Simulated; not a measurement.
# Ca2Ni2SN, PBE with spin-orbit coupling: a self-consistent calculation at fixed positions

Program: an electronic-structure code (development build), plane waves with its own PAW datasets. The cell is a crystal's, with a point defect. It was generated, and needn't be a real material.

## Input

Lengths are in Å, energies in eV and positions fractional. Keys for the starting density, mixing and convergence are left out.

```yaml
crystal:
  lattice:
    - [3.898257, 0.022416, 0.01396]
    - [0.022416, 3.898901, 0.009457]
    - [0.027326, 0.018512, 7.618832]
  atoms:
    - { symbol: Ca, position: [0.994938, 0.02175, 0.269833] }
    - { symbol: Ca, position: [0.988137, 0.001497, 0.756102] }
    - { symbol: Ni, position: [0.532806, 0.511922, 0.001484], spin: 2, spin_axis: [0.00359, 0.00243, 0.99999] }
    - { symbol: Ni, position: [0.46812, 0.512507, 0.511208], spin: 2, spin_axis: [0.00359, 0.00243, 0.99999] }
    - { symbol: S, position: [0.006929, 0.488738, 0.012126] }
    - { symbol: "N", position: [0.501695, 0.02707, 0.496547] }
kpoints:
  mp_grid: { grid: [5, 5, 3], shift: [0.5, 0.5, 0.5] }
magnetization:
  noncollinear: true
  spin_orbit: true
scf:
  occupations: { method: fermi_dirac }
hamiltonian:
  pseudopotentials: { kind: paw_fr }
  xc: pbe
total_charge: -2
basis:
  ecutwfc: 420
```

## Result

- Free energy: -16585.1210 eV per cell, -2764.1868 eV per atom (its zero depends on the PAW datasets)
- Energy extrapolated to zero smearing: -16585.0665 eV per cell
- Valence electrons: 69
- k-points at the start of the run: 75
- Spin: spinor wavefunctions, with every site's spin moment under 0.01 μB

Electrons near each atom are the smooth valence density's integral over a sphere (radii in Å: Ca 1.40, Ni 1.38, S 1.32, N 1.02). The spheres may overlap, only waves up to 11 Å⁻¹ are summed, and the values aren't ionic charges.

| Atom | Electrons |
|---|---|
| Ca 1 | 8.63 |
| Ca 2 | 8.60 |
| Ni 3 | 18.55 |
| Ni 4 | 17.87 |
| S 5 | 6.32 |
| N 6 | 4.77 |

Long-wave Fourier components of the smooth valence density, as its integral over the cell times exp(-iG·r), in electrons:

| h k l | d, Å | Re | Im |
|---|---|---|---|
| 0 0 1 | 7.619 | -0.24 | 0.61 |
| 0 1 0 | 3.899 | -16.4 | 0.38 |
| 1 0 0 | 3.898 | -16.5 | 0.71 |
| 0 0 2 | 3.809 | 24.4 | -0.59 |
| 1 0 1 | 3.480 | 6.39 | 4.70 |
| 0 1 1 | 3.477 | -8.51 | -0.19 |
| 0 1 -1 | 3.464 | -6.66 | 1.12 |
| 1 0 -1 | 3.460 | 6.45 | 6.73 |
| 1 1 0 | 2.772 | 30.6 | -1.76 |
| 1 -1 0 | 2.741 | 30.4 | 2.97 |
| 1 0 2 | 2.734 | -36.7 | 2.74 |
| 0 1 2 | 2.731 | -34.6 | 6.25 |
| 0 1 -2 | 2.718 | -35.2 | -2.19 |
| 1 0 -2 | 2.715 | -35.8 | -3.63 |

This state isn't known to be the ground state.
